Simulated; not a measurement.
# Au2Co4, r2SCAN: a self-consistent calculation at fixed positions

Program: an electronic-structure code (development build), plane waves with its own PAW datasets. The cell is a known structure type with other elements put in, at an estimated volume. It was generated, and needn't be a real material.

## Input

Lengths are in Å, energies in eV and positions fractional. Keys for the starting density, mixing and convergence are left out.

```yaml
crystal:
  lattice:
    - [0.0, 2.740766, 2.740766]
    - [2.740766, 0.0, 2.740766]
    - [5.481532, 5.481532, 0.0]
  atoms:
    - { symbol: Au, position: [0.0, 0.0, 0.0] }
    - { symbol: Au, position: [0.0, 0.0, 0.5] }
    - { symbol: Co, position: [0.25, 0.25, 0.125], spin: 3.0 }
    - { symbol: Co, position: [0.25, 0.25, 0.625], spin: 3.0 }
    - { symbol: Co, position: [0.75, 0.75, 0.375], spin: 3.0 }
    - { symbol: Co, position: [0.75, 0.75, 0.875], spin: 3.0 }
kpoints:
  mp_grid: { grid: [6, 6, 3], shift: [0.0, 0.0, 0.5] }
magnetization:
  spin_polarized: true
scf:
  occupations: { method: fermi_dirac }
hamiltonian:
  pseudopotentials: { kind: paw }
  xc: r2scan
basis:
  ecutwfc: 500
```

## Result

- Free energy: -46847.2645 eV per cell, -7807.8774 eV per atom (its zero depends on the PAW datasets)
- Energy extrapolated to zero smearing: -46847.1913 eV per cell
- Valence electrons: 106
- k-points at the start of the run: 56 (the crystal's symmetry wasn't imposed)
- Spin: collinear
- Total spin moment of the cell: about 7.8 μB

Electrons near each atom are the smooth valence density's integral over a sphere (radii in Å: Au 1.40, Co 1.39). The spheres may overlap, only waves up to 11 Å⁻¹ are summed, and the values aren't ionic charges. The spin moments are the program's own, from other spheres that don't overlap.

| Atom | Electrons | Spin moment, μB |
|---|---|---|
| Au 1 | 18.58 | 0.19 |
| Au 2 | 18.58 | 0.19 |
| Co 3 | 17.02 | 1.87 |
| Co 4 | 17.01 | 1.93 |
| Co 5 | 17.02 | 1.87 |
| Co 6 | 17.01 | 1.93 |

Long-wave Fourier components of the smooth valence density, as its integral over the cell times exp(-iG·r), in electrons:

| h k l | d, Å | Re | Im |
|---|---|---|---|
| 0 0 1 | 6.330 | 0.00 | 0.03 |
| 0 1 1 | 3.305 | 0.01 | -0.04 |
| 1 0 1 | 3.305 | -0.01 | -0.04 |
| 1 1 1 | 3.305 | 0.00 | 0.04 |
| 0 0 2 | 3.165 | 24.4 | 0.00 |
| 0 1 0 | 3.165 | 24.4 | 0.00 |
| 1 0 0 | 3.165 | 24.4 | 0.00 |
| 1 1 2 | 3.165 | 24.4 | 0.00 |
| 0 1 2 | 2.741 | -26.4 | 0.00 |
| 1 0 2 | 2.741 | -26.4 | 0.00 |
| 1 1 0 | 2.741 | -26.4 | 0.00 |
| 0 0 3 | 2.110 | 0.00 | -0.09 |
| 0 1 -2 | 1.938 | 50.5 | -0.01 |
| 1 0 -2 | 1.938 | 50.5 | 0.01 |

This state isn't known to be the ground state.
